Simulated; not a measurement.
# Cr2O4H2, LDA with spin-orbit coupling: a self-consistent calculation at fixed positions

Program: an electronic-structure code (development build), plane waves with its own PAW datasets. The cell matches entry 9015340 of the Crystallography Open Database, at 1.043 times its volume per atom.

## Input

Lengths are in Å, energies in eV and positions fractional. Keys for the starting density, mixing and convergence are left out.

```yaml
crystal:
  lattice:
    - [4.931594, 0.0, 0.0]
    - [0.0, 4.358441, 0.0]
    - [0.0, 0.0, 2.998837]
  atoms:
    - { symbol: Cr, position: [0.0, 0.256, 0.0], spin: 3, spin_axis: [-0.26945, -0.67494, -0.68692] }
    - { symbol: Cr, position: [0.5, 0.744, 0.5], spin: 3, spin_axis: [-0.26945, -0.67494, -0.68692] }
    - { symbol: O, position: [0.364, 0.469, 0.0] }
    - { symbol: O, position: [0.864, 0.531, 0.5] }
    - { symbol: O, position: [0.667, 0.003, 0.0] }
    - { symbol: O, position: [0.167, 0.997, 0.5] }
    - { symbol: H, position: [0.5275, 0.211, 0.0] }
    - { symbol: H, position: [0.0275, 0.789, 0.5] }
kpoints:
  mp_grid: { grid: [4, 4, 6], shift: [0.5, 0.0, 0.0] }
magnetization:
  noncollinear: true
  spin_orbit: true
scf:
  occupations: { method: fermi_dirac }
hamiltonian:
  pseudopotentials: { kind: paw_fr }
  xc: lda
basis:
  ecutwfc: 420
```

## Result

- Free energy: -8900.9244 eV per cell, -1112.6156 eV per atom (its zero depends on the PAW datasets)
- Energy extrapolated to zero smearing: -8900.9230 eV per cell
- Valence electrons: 54
- k-points at the start of the run: 96
- Spin: spinor wavefunctions
- Total spin moment of the cell: about (-1.6, -4.0, -4.1) μB

Electrons near each atom are the smooth valence density's integral over a sphere (radii in Å: Cr 1.40, O 0.95, H 0.66). The spheres may overlap, only waves up to 11 Å⁻¹ are summed, and the values aren't ionic charges. The spin moments are the program's own, under a smooth weight round each atom that overlaps its neighbours', so an atom can show some of a neighbour's spin and they needn't add up to the total.

| Atom | Electrons | Spin moment (x, y, z), μB |
|---|---|---|
| Cr 1 | 13.84 | -0.72, -1.77, -1.81 |
| Cr 2 | 13.84 | -0.70, -1.78, -1.81 |
| O 3 | 5.69 | -0.08, -0.21, -0.22 |
| O 4 | 5.69 | -0.09, -0.21, -0.22 |
| O 5 | 5.79 | -0.09, -0.23, -0.24 |
| O 6 | 5.79 | -0.09, -0.23, -0.24 |
| H 7 | 0.79 | -0.03, -0.07, -0.07 |
| H 8 | 0.79 | -0.03, -0.07, -0.07 |

Long-wave Fourier components of the smooth valence density, as the integral over the cell of the density times exp(-iG·r), in electrons:

| h k l | d, Å | Re | Im |
|---|---|---|---|
| 0 1 0 | 4.358 | -0.36 | 0.00 |
| 1 1 0 | 3.266 | -1.03 | -17.2 |
| 1 -1 0 | 3.266 | 1.03 | 17.2 |
| 1 0 1 | 2.562 | 6.64 | 1.04 |
| 1 0 -1 | 2.562 | 6.64 | 1.04 |
| 0 1 1 | 2.470 | 0.00 | -18.6 |
| 0 1 -1 | 2.470 | 0.00 | -18.6 |
| 2 0 0 | 2.466 | 12.0 | 0.67 |
| 1 1 1 | 2.209 | 0.26 | 11.0 |
| 1 1 -1 | 2.209 | 0.26 | 11.0 |
| 1 -1 1 | 2.209 | 0.26 | 11.0 |
| 1 -1 -1 | 2.209 | 0.26 | 11.0 |
| 0 2 0 | 2.179 | -2.12 | 0.00 |
| 2 1 0 | 2.146 | -2.82 | -12.1 |

This state isn't known to be the ground state.
